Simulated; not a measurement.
# Cd2Cr4O8, PBE +U: a self-consistent calculation at fixed positions

Program: an electronic-structure code (development build), plane waves with its own PAW datasets. The cell matches entry 9012052 of the Crystallography Open Database, at 1.028 times its volume per atom.

## Input

Lengths are in Å, energies in eV and positions fractional. Keys for the starting density, mixing and convergence are left out.

```yaml
crystal:
  lattice:
    - [0.0, 4.33805163, 4.33805163]
    - [4.33805163, 0.0, 4.33805163]
    - [4.33805163, 4.33805163, 0.0]
  atoms:
    - { symbol: Cd, position: [0.0, 0.0, 0.0] }
    - { symbol: Cd, position: [0.25, 0.25, 0.25] }
    - { symbol: Cr, position: [0.625, 0.625, 0.625] }
    - { symbol: Cr, position: [0.125, 0.625, 0.625] }
    - { symbol: Cr, position: [0.625, 0.625, 0.125] }
    - { symbol: Cr, position: [0.625, 0.125, 0.625] }
    - { symbol: O, position: [0.3896, 0.3896, 0.3896] }
    - { symbol: O, position: [0.4188, 0.8604, 0.8604] }
    - { symbol: O, position: [0.3896, 0.3896, 0.8312] }
    - { symbol: O, position: [0.8604, 0.4188, 0.8604] }
    - { symbol: O, position: [0.8312, 0.3896, 0.3896] }
    - { symbol: O, position: [0.8604, 0.8604, 0.8604] }
    - { symbol: O, position: [0.3896, 0.8312, 0.3896] }
    - { symbol: O, position: [0.8604, 0.8604, 0.4188] }
kpoints:
  mp_grid: { grid: [4, 4, 4], shift: [0.0, 0.0, 0.0] }
magnetization:
  spin_polarized: true
scf:
  occupations: { method: fermi_dirac, width: 0.045 }
hamiltonian:
  pseudopotentials: { kind: paw }
  xc: pbe
  hubbard:
    projectors: all-electron-ortho-atomic
    sites: [{ species: Cr, l: d, u_eff: 4.48 }]
total_charge: 1
basis:
  ecutwfc: 420
```

## Result

- Free energy: -34563.8824 eV per cell, -2468.8487 eV per atom (its zero depends on the PAW datasets)
- Energy extrapolated to zero smearing: -34563.8566 eV per cell
- Valence electrons: 143
- k-points at the start of the run: 8
- Spin: collinear
- Total spin moment of the cell: about 11.0 μB

Electrons near each atom are the smooth valence density's integral over a sphere (radii in Å: Cd 1.40, Cr 1.40, O 0.95). The spheres may overlap, only waves up to 11 Å⁻¹ are summed, and the values aren't ionic charges. The spin moments are the program's own, from other spheres that don't overlap.

| Atom | Electrons | Spin moment, μB |
|---|---|---|
| Cd 1 | 18.95 | -0.03 |
| Cd 2 | 18.95 | -0.03 |
| Cr 3 | 13.58 | 2.55 |
| Cr 4 | 13.58 | 2.55 |
| Cr 5 | 13.58 | 2.55 |
| Cr 6 | 13.58 | 2.55 |
| O 7 | 5.69 | -0.15 |
| O 8 | 5.69 | -0.15 |
| O 9 | 5.69 | -0.15 |
| O 10 | 5.69 | -0.15 |
| O 11 | 5.69 | -0.15 |
| O 12 | 5.69 | -0.15 |
| O 13 | 5.69 | -0.15 |
| O 14 | 5.69 | -0.15 |

Long-wave Fourier components of the smooth valence density, as its integral over the cell times exp(-iG·r), in electrons:

| h k l | d, Å | Re | Im |
|---|---|---|---|
| 0 0 1 | 5.009 | -3.79 | 3.79 |
| 0 1 0 | 5.009 | -3.79 | 3.79 |
| 1 0 0 | 5.009 | -3.79 | 3.79 |
| 1 1 1 | 5.009 | -3.79 | -3.79 |
| 0 1 -1 | 3.067 | 28.5 | 0.00 |
| 1 0 -1 | 3.067 | 28.5 | 0.00 |
| 1 1 2 | 3.067 | 28.5 | 0.00 |
| 1 2 1 | 3.067 | 28.5 | 0.00 |
| 1 -1 0 | 3.067 | 28.5 | 0.00 |
| 2 1 1 | 3.067 | 28.5 | 0.00 |
| 0 1 2 | 2.616 | 23.0 | 23.0 |
| 0 2 1 | 2.616 | 23.0 | 23.0 |
| 1 0 2 | 2.616 | 23.0 | 23.0 |
| 1 1 -1 | 2.616 | 23.0 | -23.0 |

This state isn't known to be the ground state.
